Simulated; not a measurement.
# Zn2PrPb2, PBE: a self-consistent calculation at fixed positions

Program: an electronic-structure code (development build), plane waves with its own PAW datasets. The cell is a known structure type with other elements put in, then strained and with its atoms displaced. It was generated, and needn't be a real material.

## Input

Lengths are in Å, energies in eV and positions fractional. Keys for the starting density, mixing and convergence are left out.

```yaml
crystal:
  lattice:
    - [-0.059231, 4.929366, 0.023917]
    - [4.796838, -0.059231, 0.043129]
    - [2.312698, 2.403955, -5.983481]
  atoms:
    - { symbol: Zn, position: [0.389895, 0.368933, 0.242929] }
    - { symbol: Zn, position: [0.620322, 0.605142, 0.771649] }
    - { symbol: Pr, position: [0.99568, 0.008227, 0.008178], spin: 2.0 }
    - { symbol: Pb, position: [0.755998, 0.265631, 0.491792] }
    - { symbol: Pb, position: [0.250772, 0.756678, 0.502333] }
kpoints:
  mp_grid: { grid: [4, 4, 3], shift: [0.0, 0.5, 0.5] }
magnetization:
  spin_polarized: true
scf:
  occupations: { method: fermi_dirac }
hamiltonian:
  pseudopotentials: { kind: paw }
  xc: pbe
basis:
  ecutwfc: 420
```

## Result

- Free energy: -37386.1274 eV per cell, -7477.2255 eV per atom (its zero depends on the PAW datasets)
- Energy extrapolated to zero smearing: -37386.0309 eV per cell
- Valence electrons: 65
- k-points at the start of the run: 24
- Spin: collinear
- Total spin moment of the cell: about 2.6 μB

Electrons near each atom are the smooth valence density's integral over a sphere (radii in Å: Zn 1.40, Pr 1.40, Pb 1.40). The spheres may overlap, only waves up to 11 Å⁻¹ are summed, and the values aren't ionic charges. The spin moments are the program's own, from other spheres that don't overlap.

| Atom | Electrons | Spin moment, μB |
|---|---|---|
| Zn 1 | 11.12 | -0.01 |
| Zn 2 | 11.08 | -0.01 |
| Pr 3 | 10.35 | 2.50 |
| Pb 4 | 12.06 | -0.01 |
| Pb 5 | 12.06 | -0.01 |

Long-wave Fourier components of the smooth valence density, as its integral over the cell times exp(-iG·r), in electrons:

| h k l | d, Å | Re | Im |
|---|---|---|---|
| 0 0 1 | 6.016 | -11.4 | -1.05 |
| 1 0 0 | 4.577 | -6.20 | 0.72 |
| 1 0 1 | 4.544 | -5.74 | 0.93 |
| 0 1 0 | 4.483 | -6.88 | -1.60 |
| 0 1 1 | 4.426 | -6.56 | -1.40 |
| 1 -1 0 | 3.480 | 7.52 | -2.37 |
| 1 1 1 | 3.395 | 7.61 | 0.80 |
| 1 0 -1 | 3.127 | 15.4 | 0.64 |
| 0 1 -1 | 3.105 | 17.2 | 1.24 |
| 1 0 2 | 3.095 | 15.6 | -1.77 |
| 0 1 2 | 3.049 | 16.5 | -1.02 |
| 1 -1 1 | 3.020 | 21.9 | 0.96 |
| 0 0 2 | 3.008 | 4.03 | 1.47 |
| 1 -1 -1 | 3.004 | 22.4 | 1.07 |

This state isn't known to be the ground state. An open f shell has many self-consistent states, and a run often ends in a higher one.
